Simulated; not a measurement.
# F6Rb2KCr, r2SCAN: a self-consistent calculation at fixed positions

Program: an electronic-structure code (development build), plane waves with its own PAW datasets. The cell is disordered. It was generated, and needn't be a real material.

## Input

Lengths are in Å, energies in eV and positions fractional. Keys for the starting density, mixing and convergence are left out.

```yaml
crystal:
  lattice:
    - [5.857222, -0.132835, -0.311357]
    - [0.790509, 5.705479, -1.347366]
    - [-1.10169, -0.934469, 6.048192]
  atoms:
    - { symbol: F, position: [0.632555, 0.302568, 0.298352] }
    - { symbol: F, position: [0.87335, 0.283315, 0.852751] }
    - { symbol: F, position: [0.217166, 0.724212, 0.196146] }
    - { symbol: F, position: [0.813738, 0.070891, 0.38746] }
    - { symbol: F, position: [0.515252, 0.030048, 0.239038] }
    - { symbol: F, position: [0.948101, 0.835754, 0.552612] }
    - { symbol: Rb, position: [0.091532, 0.362393, 0.312934] }
    - { symbol: Rb, position: [0.800558, 0.76813, 0.910387] }
    - { symbol: K, position: [0.424351, 0.29231, 0.857451] }
    - { symbol: Cr, position: [0.592544, 0.704574, 0.35935] }
kpoints:
  mp_grid: { grid: [3, 4, 3], shift: [0.0, 0.0, 0.5] }
magnetization:
  spin_polarized: false
scf:
  occupations: { method: fermi_dirac }
  lower_state_search: "off"
hamiltonian:
  pseudopotentials: { kind: paw }
  xc: r2scan
basis:
  ecutwfc: 500
```

## Result

- Free energy: -16335.0840 eV per cell, -1633.5084 eV per atom (its zero depends on the PAW datasets)
- Energy extrapolated to zero smearing: -16334.9566 eV per cell
- Valence electrons: 83
- k-points at the start of the run: 19
- Spin: not polarised

Electrons near each atom are the smooth valence density's integral over a sphere (radii in Å: F 0.96, Rb 1.40, K 1.40, Cr 1.40). The spheres may overlap, only waves up to 11 Å⁻¹ are summed, and the values aren't ionic charges.

| Atom | Electrons |
|---|---|
| F 1 | 6.68 |
| F 2 | 6.68 |
| F 3 | 6.66 |
| F 4 | 6.63 |
| F 5 | 6.70 |
| F 6 | 6.65 |
| Rb 7 | 7.50 |
| Rb 8 | 7.49 |
| K 9 | 7.82 |
| Cr 10 | 12.67 |

Long-wave Fourier components of the smooth valence density, as its integral over the cell times exp(-iG·r), in electrons:

| h k l | d, Å | Re | Im |
|---|---|---|---|
| 1 0 0 | 5.712 | -4.38 | 18.2 |
| 0 0 1 | 5.617 | -6.42 | -22.4 |
| 0 1 0 | 5.442 | 2.36 | 1.43 |
| 0 1 -1 | 4.942 | -11.1 | -5.36 |
| 1 0 -1 | 4.460 | -1.14 | -18.8 |
| 1 1 -1 | 4.190 | 0.63 | 2.21 |
| 1 1 0 | 4.021 | 0.14 | 7.74 |
| 1 -1 0 | 3.864 | 0.77 | 5.89 |
| 1 0 1 | 3.666 | -1.95 | 5.28 |
| 1 -1 1 | 3.405 | 3.14 | 4.89 |
| 0 1 1 | 3.334 | 1.83 | -8.92 |
| 1 -1 -1 | 3.000 | -15.6 | -16.7 |
| 0 1 -2 | 2.995 | -8.33 | 13.8 |
| 1 1 -2 | 2.943 | -7.87 | 6.62 |

This state isn't known to be the ground state.
